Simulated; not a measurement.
# Gd3NIn, r2SCAN: a self-consistent calculation at fixed positions

Program: an electronic-structure code (development build), plane waves with its own PAW datasets. The cell is strained, with displaced atoms. It was generated, and needn't be a real material.

## Input

Lengths are in Å, energies in eV and positions fractional. Keys for the starting density, mixing and convergence are left out.

```yaml
crystal:
  lattice:
    - [4.818429, -0.035443, 0.037718]
    - [-0.035443, 4.886867, -0.020706]
    - [0.037718, -0.020706, 4.911403]
  atoms:
    - { symbol: Gd, position: [0.555571, 0.477179, 0.035232] }
    - { symbol: Gd, position: [0.027606, 0.57703, 0.479699] }
    - { symbol: Gd, position: [0.53002, 0.051547, 0.480285] }
    - { symbol: "N", position: [0.542361, 0.470547, 0.503322] }
    - { symbol: In, position: [0.964857, 0.052615, 0.012677] }
kpoints:
  mp_grid: { grid: [4, 4, 4], shift: [0.5, 0.5, 0.5] }
magnetization:
  spin_polarized: false
scf:
  occupations: { method: gaussian, width: 0.1898 }
  lower_state_search: standard
hamiltonian:
  pseudopotentials: { kind: paw }
  xc: r2scan
basis:
  ecutwfc: 500
```

## Result

- Free energy: -34015.2398 eV per cell, -6803.0480 eV per atom (its zero depends on the PAW datasets)
- Energy extrapolated to zero smearing: -34015.1227 eV per cell
- Valence electrons: 72
- k-points at the start of the run: 32
- Spin: not polarised

Electrons near each atom are the smooth valence density's integral over a sphere (radii in Å: Gd 1.40, N 1.02, In 1.40). The spheres may overlap, only waves up to 11 Å⁻¹ are summed, and the values aren't ionic charges.

| Atom | Electrons |
|---|---|
| Gd 1 | 15.99 |
| Gd 2 | 15.91 |
| Gd 3 | 16.14 |
| N 4 | 4.97 |
| In 5 | 11.63 |

Long-wave Fourier components of the smooth valence density, as its integral over the cell times exp(-iG·r), in electrons:

| h k l | d, Å | Re | Im |
|---|---|---|---|
| 0 0 1 | 4.911 | -8.39 | -7.48 |
| 0 1 0 | 4.886 | -7.67 | -4.24 |
| 1 0 0 | 4.818 | -7.38 | 8.54 |
| 0 1 -1 | 3.478 | 0.17 | -7.16 |
| 1 0 1 | 3.466 | 2.36 | 6.22 |
| 1 -1 0 | 3.456 | -1.71 | -7.93 |
| 0 1 1 | 3.450 | -0.57 | -3.54 |
| 1 0 -1 | 3.413 | 0.25 | 2.90 |
| 1 1 0 | 3.406 | 4.31 | 9.20 |
| 1 -1 1 | 2.849 | 29.8 | 5.08 |
| 1 1 1 | 2.805 | 30.4 | -13.9 |
| 1 -1 -1 | 2.804 | 31.9 | 4.87 |
| 1 1 -1 | 2.792 | 28.5 | -12.7 |
| 0 0 2 | 2.455 | 33.7 | -0.45 |

This state isn't known to be the ground state.
